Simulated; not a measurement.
# Tl2Co4S4, r2SCAN: a self-consistent calculation at fixed positions

Program: an electronic-structure code (development build), plane waves with its own PAW datasets. The cell is a known structure type with other elements put in, at an estimated volume. It was generated, and needn't be a real material.

## Input

Lengths are in Å, energies in eV and positions fractional. Keys for the starting density, mixing and convergence are left out.

```yaml
crystal:
  lattice:
    - [3.67707017, 3.67707017, 0.0]
    - [5.51560525, 1.83853508, -6.5123891]
    - [1.83853508, 5.51560525, -6.5123891]
  atoms:
    - { symbol: Tl, position: [0.0, 0.0, 0.0] }
    - { symbol: Tl, position: [0.5, 0.5, 0.5] }
    - { symbol: Co, position: [0.25, 0.0, 0.5] }
    - { symbol: Co, position: [0.75, 0.5, 0.0] }
    - { symbol: Co, position: [0.25, 0.5, 0.0] }
    - { symbol: Co, position: [0.75, 0.0, 0.5] }
    - { symbol: S, position: [0.22, 0.14, 0.14] }
    - { symbol: S, position: [0.72, 0.64, 0.64] }
    - { symbol: S, position: [0.28, 0.36, 0.36] }
    - { symbol: S, position: [0.78, 0.86, 0.86] }
kpoints:
  mp_grid: { grid: [5, 4, 4], shift: [0.5, 0.5, 0.5] }
magnetization:
  spin_polarized: true
scf:
  occupations: { method: fermi_dirac }
hamiltonian:
  pseudopotentials: { kind: paw }
  xc: r2scan
basis:
  ecutwfc: 500
```

## Result

- Free energy: -47070.2188 eV per cell, -4707.0219 eV per atom (its zero depends on the PAW datasets)
- Energy extrapolated to zero smearing: -47070.1406 eV per cell
- Valence electrons: 118
- k-points at the start of the run: 26
- Spin: collinear
- Total spin moment of the cell: about 9.7 μB

Electrons near each atom are the smooth valence density's integral over a sphere (radii in Å: Tl 1.40, Co 1.39, S 1.32). The spheres may overlap, only waves up to 11 Å⁻¹ are summed, and the values aren't ionic charges. The spin moments are the program's own, from other spheres that don't overlap.

| Atom | Electrons | Spin moment, μB |
|---|---|---|
| Tl 1 | 11.23 | 0.03 |
| Tl 2 | 11.23 | 0.03 |
| Co 3 | 16.80 | 2.14 |
| Co 4 | 16.80 | 2.14 |
| Co 5 | 16.80 | 2.14 |
| Co 6 | 16.80 | 2.14 |
| S 7 | 5.53 | 0.19 |
| S 8 | 5.53 | 0.19 |
| S 9 | 5.53 | 0.19 |
| S 10 | 5.53 | 0.19 |

Long-wave Fourier components of the smooth valence density, as its integral over the cell times exp(-iG·r), in electrons:

| h k l | d, Å | Re | Im |
|---|---|---|---|
| 0 1 1 | 6.512 | -44.6 | 0.00 |
| 1 0 1 | 3.539 | 7.60 | 0.00 |
| 1 1 2 | 3.539 | 7.60 | 0.00 |
| 1 1 0 | 3.539 | 7.60 | 0.00 |
| 1 2 1 | 3.539 | 7.60 | 0.00 |
| 0 2 2 | 3.256 | 56.1 | 0.00 |
| 1 2 3 | 2.806 | 21.0 | 0.00 |
| 1 0 -1 | 2.806 | 21.0 | 0.00 |
| 1 3 2 | 2.806 | 21.0 | 0.00 |
| 1 -1 0 | 2.806 | 21.0 | 0.00 |
| 0 1 -1 | 2.600 | -26.6 | 0.00 |
| 2 2 2 | 2.600 | -26.6 | 0.00 |
| 0 0 2 | 2.415 | 53.6 | 0.00 |
| 2 1 1 | 2.415 | 53.6 | 0.00 |

This state isn't known to be the ground state.
